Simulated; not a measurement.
# Ho4In2Ge4, r2SCAN +U: a self-consistent calculation at fixed positions

Program: an electronic-structure code (development build), plane waves with its own PAW datasets. The cell matches entry 4000653 of the Crystallography Open Database, at 1.000 times its volume per atom.

## Input

Lengths are in Å, energies in eV and positions fractional. Keys for the starting density, mixing and convergence are left out.

```yaml
crystal:
  lattice:
    - [7.244379, 0.0, 0.0]
    - [0.0, 7.244379, 0.0]
    - [0.0, 0.0, 4.153343]
  atoms:
    - { symbol: Ho, position: [0.17773, 0.67773, 0.5] }
    - { symbol: Ho, position: [0.32227, 0.17773, 0.5] }
    - { symbol: Ho, position: [0.82227, 0.32227, 0.5] }
    - { symbol: Ho, position: [0.67773, 0.82227, 0.5] }
    - { symbol: In, position: [0.0, 0.0, 0.0] }
    - { symbol: In, position: [0.5, 0.5, 0.0] }
    - { symbol: Ge, position: [0.37749, 0.87749, 0.0] }
    - { symbol: Ge, position: [0.12251, 0.37749, 0.0] }
    - { symbol: Ge, position: [0.62251, 0.12251, 0.0] }
    - { symbol: Ge, position: [0.87749, 0.62251, 0.0] }
kpoints:
  mp_grid: { grid: [3, 3, 4], shift: [0.0, 0.0, 0.5] }
magnetization:
  spin_polarized: false
scf:
  occupations: { method: gaussian, width: 0.0393 }
hamiltonian:
  pseudopotentials: { kind: paw }
  xc: r2scan
  hubbard:
    projectors: all-electron-ortho-atomic
    sites: [{ species: Ho, l: f, u_eff: 6.63 }]
basis:
  ecutwfc: 500
```

## Result

- Free energy: -73747.9102 eV per cell, -7374.7910 eV per atom (its zero depends on the PAW datasets)
- Energy extrapolated to zero smearing: -73747.9059 eV per cell
- Valence electrons: 166
- k-points at the start of the run: 6
- Spin: not polarised

Electrons near each atom are the smooth valence density's integral over a sphere (radii in Å: Ho 1.40, In 1.40, Ge 1.40). The spheres may overlap, only waves up to 11 Å⁻¹ are summed, and the values aren't ionic charges.

| Atom | Electrons |
|---|---|
| Ho 1 | 18.86 |
| Ho 2 | 18.86 |
| Ho 3 | 18.86 |
| Ho 4 | 18.86 |
| In 5 | 11.46 |
| In 6 | 11.46 |
| Ge 7 | 13.18 |
| Ge 8 | 13.18 |
| Ge 9 | 13.18 |
| Ge 10 | 13.18 |

Eigenvalues of the Hubbard occupation matrices (for one spin):

- Ho 1 4f: 0.00 0.11 1.00 1.00 1.00 1.00 1.00
- Ho 2 4f: 0.00 0.11 1.00 1.00 1.00 1.00 1.00
- Ho 3 4f: 0.00 0.11 1.00 1.00 1.00 1.00 1.00
- Ho 4 4f: 0.00 0.11 1.00 1.00 1.00 1.00 1.00

Long-wave Fourier components of the smooth valence density, as its integral over the cell times exp(-iG·r), in electrons:

| h k l | d, Å | Re | Im |
|---|---|---|---|
| 1 1 0 | 5.122 | -17.5 | 0.00 |
| 1 -1 0 | 5.122 | -17.5 | 0.00 |
| 0 0 1 | 4.153 | -0.24 | 0.00 |
| 0 2 0 | 3.622 | -18.3 | 0.00 |
| 2 0 0 | 3.622 | -18.3 | 0.00 |
| 1 2 0 | 3.240 | -11.6 | 0.00 |
| 1 -2 0 | 3.240 | 11.6 | 0.00 |
| 2 1 0 | 3.240 | 11.6 | 0.00 |
| 2 -1 0 | 3.240 | -11.6 | 0.00 |
| 1 1 1 | 3.226 | 6.08 | 0.00 |
| 1 1 -1 | 3.226 | 6.08 | 0.00 |
| 1 -1 1 | 3.226 | 6.08 | 0.00 |
| 1 -1 -1 | 3.226 | 6.08 | 0.00 |
| 0 2 1 | 2.730 | 45.7 | 0.00 |

This state isn't known to be the ground state.
